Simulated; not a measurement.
# SmRh3B2, PBE: a self-consistent calculation at fixed positions

Program: an electronic-structure code (development build), plane waves with its own PAW datasets. The cell matches entry 1510815 of the Crystallography Open Database, at 1.037 times its volume per atom.

## Input

Lengths are in Å, energies in eV and positions fractional. Keys for the starting density, mixing and convergence are left out.

```yaml
crystal:
  lattice:
    - [5.49946232, 0.0, 0.0]
    - [-2.74973116, 4.76267811, 0.0]
    - [0.0, 0.0, 3.14703264]
  atoms:
    - { symbol: Sm, position: [0.0, 0.0, 0.0], spin: 5.0 }
    - { symbol: Rh, position: [0.5, 0.0, 0.5], spin: 1.0 }
    - { symbol: Rh, position: [0.5, 0.5, 0.5], spin: 1.0 }
    - { symbol: Rh, position: [0.0, 0.5, 0.5], spin: 1.0 }
    - { symbol: B, position: [0.3333, 0.6667, 0.0] }
    - { symbol: B, position: [0.6666, 0.3333, 0.0] }
kpoints:
  mp_grid: { grid: [4, 4, 6], shift: [0.0, 0.0, 0.0] }
magnetization:
  spin_polarized: true
scf:
  occupations: { method: fermi_dirac, width: 0.0543 }
hamiltonian:
  pseudopotentials: { kind: paw }
  xc: pbe
basis:
  ecutwfc: 420
```

## Result

- Free energy: -27768.7360 eV per cell, -4628.1227 eV per atom (its zero depends on the PAW datasets)
- Energy extrapolated to zero smearing: -27768.6906 eV per cell
- Valence electrons: 73
- k-points at the start of the run: 52 (the crystal's symmetry wasn't imposed)
- Spin: collinear
- Total spin moment of the cell: about 5.5 μB

Electrons near each atom are the smooth valence density's integral over a sphere (radii in Å: Sm 1.40, Rh 1.40, B 1.15). The spheres may overlap, only waves up to 11 Å⁻¹ are summed, and the values aren't ionic charges. The spin moments are the program's own, from other spheres that don't overlap.

| Atom | Electrons | Spin moment, μB |
|---|---|---|
| Sm 1 | 13.80 | 5.49 |
| Rh 2 | 16.54 | -0.05 |
| Rh 3 | 16.54 | -0.05 |
| Rh 4 | 16.54 | -0.05 |
| B 5 | 2.91 | -0.01 |
| B 6 | 2.91 | -0.01 |

Long-wave Fourier components of the smooth valence density, as its integral over the cell times exp(-iG·r), in electrons:

| h k l | d, Å | Re | Im |
|---|---|---|---|
| 0 1 0 | 4.763 | -4.04 | 0.00 |
| 1 0 0 | 4.763 | -4.04 | 0.00 |
| 1 -1 0 | 4.763 | -4.04 | 0.00 |
| 0 0 1 | 3.147 | -21.3 | 0.00 |
| 1 1 0 | 2.750 | 0.18 | 0.00 |
| 1 -2 0 | 2.750 | 0.18 | 0.00 |
| 2 -1 0 | 2.750 | 0.18 | 0.00 |
| 0 1 1 | 2.626 | 15.9 | 0.00 |
| 0 1 -1 | 2.626 | 15.9 | 0.00 |
| 1 0 1 | 2.626 | 15.9 | 0.00 |
| 1 0 -1 | 2.626 | 15.9 | 0.00 |
| 1 -1 1 | 2.626 | 15.9 | 0.00 |
| 1 -1 -1 | 2.626 | 15.9 | 0.00 |
| 0 2 0 | 2.381 | 31.2 | 0.00 |

This state isn't known to be the ground state. An open f shell has many self-consistent states, and a run often ends in a higher one.
